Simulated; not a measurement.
# Li2Ta2Br6, a composed functional: a self-consistent calculation at fixed positions

Program: an electronic-structure code (development build), plane waves with its own PAW datasets. The cell is a known structure type with other elements put in, at an estimated volume. It was generated, and needn't be a real material.

## Input

Lengths are in Å, energies in eV and positions fractional. Keys for the starting density, mixing and convergence are left out.

```yaml
crystal:
  lattice:
    - [3.431771, 5.943995, 0.0]
    - [-3.431771, 5.943995, 0.0]
    - [0.0, -3.962663, 6.118233]
  atoms:
    - { symbol: Li, position: [0.2808, 0.2808, 0.8424] }
    - { symbol: Li, position: [0.7808, 0.7808, 0.3424] }
    - { symbol: Ta, position: [0.0009, 0.0009, 0.0027] }
    - { symbol: Ta, position: [0.5009, 0.5009, 0.5027] }
    - { symbol: Br, position: [0.11927, 0.3637, 0.2094] }
    - { symbol: Br, position: [0.72643, 0.11927, 0.2094] }
    - { symbol: Br, position: [0.3637, 0.72643, 0.2094] }
    - { symbol: Br, position: [0.22643, 0.8637, 0.7094] }
    - { symbol: Br, position: [0.8637, 0.61927, 0.7094] }
    - { symbol: Br, position: [0.61927, 0.22643, 0.7094] }
kpoints:
  mp_grid: { grid: [3, 3, 3], shift: [0.0, 0.0, 0.5] }
magnetization:
  spin_polarized: false
scf:
  occupations: { method: fermi_dirac, width: 0.0114 }
  lower_state_search: "off"
hamiltonian:
  pseudopotentials: { kind: paw }
  xc: { exchange: r2scan, correlation: pbe }
basis:
  ecutwfc: 500
```

## Result

- Free energy: -37055.2396 eV per cell, -3705.5240 eV per atom (its zero depends on the PAW datasets)
- Energy extrapolated to zero smearing: -37055.2365 eV per cell
- Valence electrons: 74
- k-points at the start of the run: 6
- Spin: not polarised

Electrons near each atom are the smooth valence density's integral over a sphere (radii in Å: Li 1.40, Ta 1.40, Br 1.40). The spheres may overlap, only waves up to 11 Å⁻¹ are summed, and the values aren't ionic charges.

| Atom | Electrons |
|---|---|
| Li 1 | 2.37 |
| Li 2 | 2.37 |
| Ta 3 | 11.16 |
| Ta 4 | 11.16 |
| Br 5 | 6.24 |
| Br 6 | 6.24 |
| Br 7 | 6.24 |
| Br 8 | 6.24 |
| Br 9 | 6.24 |
| Br 10 | 6.24 |

Long-wave Fourier components of the smooth valence density, as its integral over the cell times exp(-iG·r), in electrons:

| h k l | d, Å | Re | Im |
|---|---|---|---|
| 0 1 -1 | 4.989 | 19.7 | -3.27 |
| 1 0 -1 | 4.989 | 19.7 | -3.27 |
| 1 1 0 | 4.989 | 19.7 | 3.27 |
| 0 1 1 | 3.632 | 15.2 | -3.45 |
| 1 0 1 | 3.632 | 15.2 | -3.45 |
| 1 1 -2 | 3.632 | 15.2 | 3.45 |
| 1 -1 0 | 3.432 | 8.87 | 0.00 |
| 2 1 -1 | 3.432 | 8.87 | 0.00 |
| 1 2 -1 | 3.432 | 8.87 | 0.00 |
| 0 0 2 | 3.059 | -3.44 | -5.95 |
| 1 -1 1 | 2.993 | 13.1 | 3.40 |
| 1 -1 -1 | 2.993 | -13.1 | 3.40 |
| 2 1 0 | 2.993 | -13.1 | -3.40 |
| 2 1 -2 | 2.993 | 13.1 | -3.40 |

This state isn't known to be the ground state.
